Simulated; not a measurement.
# HfCoSb, r2SCAN: a self-consistent calculation at fixed positions

Program: an electronic-structure code (development build), plane waves with its own PAW datasets. The cell is a known structure type with other elements put in, then strained and with its atoms displaced. It was generated, and needn't be a real material.

## Input

Lengths are in Å, energies in eV and positions fractional. Keys for the starting density, mixing and convergence are left out.

```yaml
crystal:
  lattice:
    - [-0.038708, 3.297735, 3.189431]
    - [2.966373, 0.080295, 3.070428]
    - [3.0242, 3.236559, 0.022468]
  atoms:
    - { symbol: Hf, position: [0.98091, 0.97212, 0.020798] }
    - { symbol: Co, position: [0.511664, 0.47169, 0.514099] }
    - { symbol: Sb, position: [0.221454, 0.275103, 0.25753] }
kpoints:
  mp_grid: { grid: [5, 5, 5], shift: [0.0, 0.0, 0.5] }
magnetization:
  spin_polarized: false
scf:
  occupations: { method: fermi_dirac }
  lower_state_search: "off"
hamiltonian:
  pseudopotentials: { kind: paw }
  xc: r2scan
basis:
  ecutwfc: 500
```

## Result

- Free energy: -27362.2485 eV per cell, -9120.7495 eV per atom (its zero depends on the PAW datasets)
- Energy extrapolated to zero smearing: -27362.2133 eV per cell
- Valence electrons: 58
- k-points at the start of the run: 63
- Spin: not polarised

Electrons near each atom are the smooth valence density's integral over a sphere (radii in Å: Hf 1.40, Co 1.39, Sb 1.40). The spheres may overlap, only waves up to 11 Å⁻¹ are summed, and the values aren't ionic charges.

| Atom | Electrons |
|---|---|
| Hf 1 | 24.11 |
| Co 2 | 16.57 |
| Sb 3 | 13.64 |

Long-wave Fourier components of the smooth valence density, as the integral over the cell of the density times exp(-iG·r), in electrons:

| h k l | d, Å | Re | Im |
|---|---|---|---|
| 1 0 0 | 3.681 | 7.38 | -6.77 |
| 1 1 1 | 3.617 | 5.58 | 13.2 |
| 0 0 1 | 3.592 | 4.94 | -11.4 |
| 0 1 0 | 3.500 | 3.73 | -8.91 |
| 1 0 1 | 3.224 | 21.7 | -3.60 |
| 1 1 0 | 3.115 | 20.6 | 6.34 |
| 0 1 1 | 3.014 | 21.2 | 3.78 |
| 2 1 1 | 2.292 | 31.0 | 4.38 |
| 1 1 2 | 2.210 | 30.5 | -0.79 |
| 1 0 -1 | 2.201 | 29.8 | 4.98 |
| 1 -1 0 | 2.194 | 29.5 | -1.14 |
| 0 1 -1 | 2.192 | 29.2 | 6.02 |
| 1 2 1 | 2.132 | 28.3 | 5.11 |
| 2 0 1 | 1.952 | 0.91 | 8.82 |

This state isn't known to be the ground state. Spin polarisation was switched off, and a magnetic state may lie much lower.
